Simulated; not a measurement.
# Cu4Si2Mg2S8, LDA: a self-consistent calculation at fixed positions

Program: an electronic-structure code (development build), plane waves with its own PAW datasets. The cell is a slab in vacuum. It was generated, and needn't be a real material.

## Input

Lengths are in Å, energies in eV and positions fractional. Keys for the starting density, mixing and convergence are left out.

```yaml
crystal:
  lattice:
    - [7.833718, 0.0, 0.0]
    - [0.163306, -6.222546, 0.0]
    - [0.0, 0.0, 21.94762034]
  atoms:
    - { symbol: Cu, position: [0.242917, 0.467181, 0.56410395] }
    - { symbol: Cu, position: [0.263225, 0.975094, 0.43861489] }
    - { symbol: Cu, position: [0.797631, 0.445707, 0.5432333] }
    - { symbol: Cu, position: [0.767995, 0.984631, 0.45490952] }
    - { symbol: Si, position: [0.044691, 0.982653, 0.57799178] }
    - { symbol: Si, position: [0.515242, 0.473936, 0.39383603] }
    - { symbol: Mg, position: [0.02865, 0.553988, 0.39805484] }
    - { symbol: Mg, position: [0.451401, 0.016041, 0.5997291] }
    - { symbol: S, position: [0.231084, 0.078554, 0.54250967] }
    - { symbol: S, position: [0.242936, 0.621056, 0.44922171] }
    - { symbol: S, position: [0.795866, 0.110866, 0.54489221] }
    - { symbol: S, position: [0.761298, 0.599018, 0.44019517] }
    - { symbol: S, position: [0.015618, 0.605405, 0.58281207] }
    - { symbol: S, position: [0.49284, 0.164919, 0.4129273] }
    - { symbol: S, position: [0.98322, 0.110567, 0.38728572] }
    - { symbol: S, position: [0.492076, 0.602254, 0.61271428] }
kpoints:
  mp_grid: { grid: [3, 3, 1], shift: [0.0, 0.0, 0.0] }
magnetization:
  spin_polarized: false
scf:
  occupations: { method: methfessel_paxton, width: 0.0993 }
  lower_state_search: "off"
hamiltonian:
  pseudopotentials: { kind: paw }
  xc: lda
efield:
  axis: 3
  dipole_correction: true
basis:
  ecutwfc: 420
```

## Result

- Free energy: -38198.1020 eV per cell, -2387.3814 eV per atom (its zero depends on the PAW datasets)
- Energy extrapolated to zero smearing: -38198.0990 eV per cell
- Valence electrons: 152
- k-points at the start of the run: 5
- Spin: not polarised

Electrons near each atom are the smooth valence density's integral over a sphere (radii in Å: Cu 1.40, Si 1.40, Mg 1.40, S 1.32). The spheres may overlap, only waves up to 11 Å⁻¹ are summed, and the values aren't ionic charges.

| Atom | Electrons |
|---|---|
| Cu 1 | 18.78 |
| Cu 2 | 18.63 |
| Cu 3 | 18.75 |
| Cu 4 | 18.59 |
| Si 5 | 4.07 |
| Si 6 | 3.39 |
| Mg 7 | 9.28 |
| Mg 8 | 8.92 |
| S 9 | 5.87 |
| S 10 | 5.41 |
| S 11 | 5.60 |
| S 12 | 5.36 |
| S 13 | 5.56 |
| S 14 | 5.49 |
| S 15 | 5.13 |
| S 16 | 5.12 |

Long-wave Fourier components of the smooth valence density, as its integral over the cell times exp(-iG·r), in electrons:

| h k l | d, Å | Re | Im |
|---|---|---|---|
| 0 0 1 | 21.948 | -135 | -1.57 |
| 0 0 2 | 10.974 | 91.7 | 2.05 |
| 1 0 0 | 7.831 | 9.65 | -6.40 |
| 1 0 1 | 7.376 | -6.68 | -2.33 |
| 1 0 -1 | 7.376 | -12.3 | 10.7 |
| 0 0 3 | 7.316 | -37.5 | -1.14 |
| 1 0 2 | 6.374 | 4.34 | 10.4 |
| 1 0 -2 | 6.374 | 13.3 | -6.79 |
| 0 1 0 | 6.223 | 0.36 | -3.66 |
| 0 1 1 | 5.987 | 0.95 | -9.86 |
| 0 1 -1 | 5.987 | -2.93 | 17.2 |
| 0 0 4 | 5.487 | -10.3 | -0.55 |
| 0 1 2 | 5.413 | -3.09 | 22.1 |
| 0 1 -2 | 5.413 | 8.00 | -29.4 |

This state isn't known to be the ground state.
